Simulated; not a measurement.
# Na4Te4, r2SCAN0: a self-consistent calculation at fixed positions

Program: an electronic-structure code (development build), plane waves with its own PAW datasets. The cell is a known structure type with other elements put in, then strained and with its atoms displaced. It was generated, and needn't be a real material.

## Input

Lengths are in Å, energies in eV and positions fractional. Keys for the starting density, mixing and convergence are left out.

```yaml
crystal:
  lattice:
    - [-0.004896, 3.733662, -0.002347]
    - [6.86635, -1.875836, -0.057942]
    - [-0.188064, 1.87247, -8.493975]
  atoms:
    - { symbol: Na, position: [0.672235, 0.108286, 0.799601] }
    - { symbol: Na, position: [0.356804, 0.888898, 0.16786] }
    - { symbol: Te, position: [0.923207, 0.694645, 0.843047] }
    - { symbol: Te, position: [0.06658, 0.32577, 0.16234] }
    - { symbol: Na, position: [0.094272, 0.766918, 0.567632] }
    - { symbol: Na, position: [0.831929, 0.208567, 0.473227] }
    - { symbol: Te, position: [0.279384, 0.452375, 0.815799] }
    - { symbol: Te, position: [0.730633, 0.577306, 0.19276] }
kpoints:
  mp_grid: { grid: [4, 2, 1], shift: [0, 0, 0] }
magnetization:
  spin_polarized: false
scf:
  occupations: { method: fermi_dirac }
hamiltonian:
  pseudopotentials: { kind: paw }
  xc: r2scan0
basis:
  ecutwfc: 500
```

## Result

The hybrid ran on the mesh above. Its free energy and density were then corrected to a 5×3×2 mesh, by adding the change that an r2SCAN run showed between the two meshes.

- Free energy: -33927.6949 eV per cell, -4240.9619 eV per atom (its zero depends on the PAW datasets)
- Valence electrons: 100
- k-points at the start of the run: 6
- Spin: not polarised

Electrons near each atom are the smooth valence density's integral over a sphere (radii in Å: Na 1.40, Te 1.40). The spheres may overlap, only waves up to 11 Å⁻¹ are summed, and the values aren't ionic charges.

| Atom | Electrons |
|---|---|
| Na 1 | 8.33 |
| Na 2 | 8.35 |
| Te 3 | 14.48 |
| Te 4 | 14.38 |
| Na 5 | 8.48 |
| Na 6 | 8.30 |
| Te 7 | 14.46 |
| Te 8 | 14.46 |

Long-wave Fourier components of the smooth valence density, as its integral over the cell times exp(-iG·r), in electrons:

| h k l | d, Å | Re | Im |
|---|---|---|---|
| 0 0 1 | 8.494 | 17.8 | 2.20 |
| 0 1 0 | 6.864 | -21.6 | 3.52 |
| 0 1 -1 | 5.373 | -6.37 | 1.26 |
| 0 1 1 | 5.304 | -19.1 | 4.05 |
| 0 0 2 | 4.247 | -25.3 | -3.94 |
| 0 1 -2 | 3.633 | 11.1 | -0.14 |
| 0 1 2 | 3.590 | 14.8 | -3.52 |
| 1 -1 1 | 3.530 | 7.63 | 1.30 |
| 1 0 0 | 3.524 | 17.6 | 3.62 |
| 1 -1 0 | 3.523 | -9.82 | 0.80 |
| 1 0 1 | 3.521 | 0.84 | -1.80 |
| 0 2 0 | 3.432 | -9.97 | -2.87 |
| 0 2 -1 | 3.197 | 0.62 | 3.95 |
| 0 2 1 | 3.167 | 20.9 | 2.81 |

This state isn't known to be the ground state.
